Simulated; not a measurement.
# N2Cu2O2C2, PBE: a self-consistent calculation at fixed positions

Program: an electronic-structure code (development build), plane waves with its own PAW datasets. The cell is a known structure type with other elements put in, at an estimated volume. It was generated, and needn't be a real material.

## Input

Lengths are in Å, energies in eV and positions fractional. Keys for the starting density, mixing and convergence are left out.

```yaml
crystal:
  lattice:
    - [5.115153, 0.0, 0.0]
    - [0.0, 5.955373, 0.0]
    - [0.0, 0.0, 3.192648]
  atoms:
    - { symbol: "N", position: [0.7865, 0.25, 0.2211] }
    - { symbol: "N", position: [0.2135, 0.75, 0.7789] }
    - { symbol: Cu, position: [0.0, 0.0, 0.0] }
    - { symbol: Cu, position: [0.0, 0.5, 0.0] }
    - { symbol: O, position: [0.3772, 0.25, 0.4415] }
    - { symbol: O, position: [0.6228, 0.75, 0.5585] }
    - { symbol: C, position: [0.5792, 0.25, 0.3259] }
    - { symbol: C, position: [0.4208, 0.75, 0.6741] }
kpoints:
  mp_grid: { grid: [4, 3, 6], shift: [0.5, 0.0, 0.5] }
magnetization:
  spin_polarized: false
scf:
  occupations: { method: methfessel_paxton, width: 0.1544 }
  lower_state_search: "off"
hamiltonian:
  pseudopotentials: { kind: paw }
  xc: pbe
basis:
  ecutwfc: 420
```

## Result

- Free energy: -15649.7445 eV per cell, -1956.2181 eV per atom (its zero depends on the PAW datasets)
- Energy extrapolated to zero smearing: -15649.7445 eV per cell
- Valence electrons: 68
- k-points at the start of the run: 24
- Spin: not polarised

Electrons near each atom are the smooth valence density's integral over a sphere (radii in Å: N 1.02, Cu 1.40, O 0.95, C 1.06). The spheres may overlap, only waves up to 11 Å⁻¹ are summed, and the values aren't ionic charges.

| Atom | Electrons |
|---|---|
| N 1 | 5.64 |
| N 2 | 5.64 |
| Cu 3 | 18.52 |
| Cu 4 | 18.52 |
| O 5 | 6.18 |
| O 6 | 6.18 |
| C 7 | 6.49 |
| C 8 | 6.49 |

Long-wave Fourier components of the smooth valence density, as its integral over the cell times exp(-iG·r), in electrons:

| h k l | d, Å | Re | Im |
|---|---|---|---|
| 1 0 0 | 5.115 | 23.1 | 0.00 |
| 1 1 0 | 3.880 | 3.39 | 0.00 |
| 1 -1 0 | 3.880 | -3.39 | 0.00 |
| 0 0 1 | 3.193 | 20.5 | 0.00 |
| 0 2 0 | 2.978 | 9.03 | 0.00 |
| 0 1 1 | 2.814 | -13.0 | 0.00 |
| 0 1 -1 | 2.814 | 13.0 | 0.00 |
| 1 0 1 | 2.708 | 40.7 | 0.00 |
| 1 0 -1 | 2.708 | 29.4 | 0.00 |
| 1 2 0 | 2.573 | 34.6 | 0.00 |
| 1 -2 0 | 2.573 | 34.6 | 0.00 |
| 2 0 0 | 2.558 | 23.5 | 0.00 |
| 1 1 1 | 2.465 | 8.59 | 0.00 |
| 1 1 -1 | 2.465 | 1.89 | 0.00 |

This state isn't known to be the ground state.
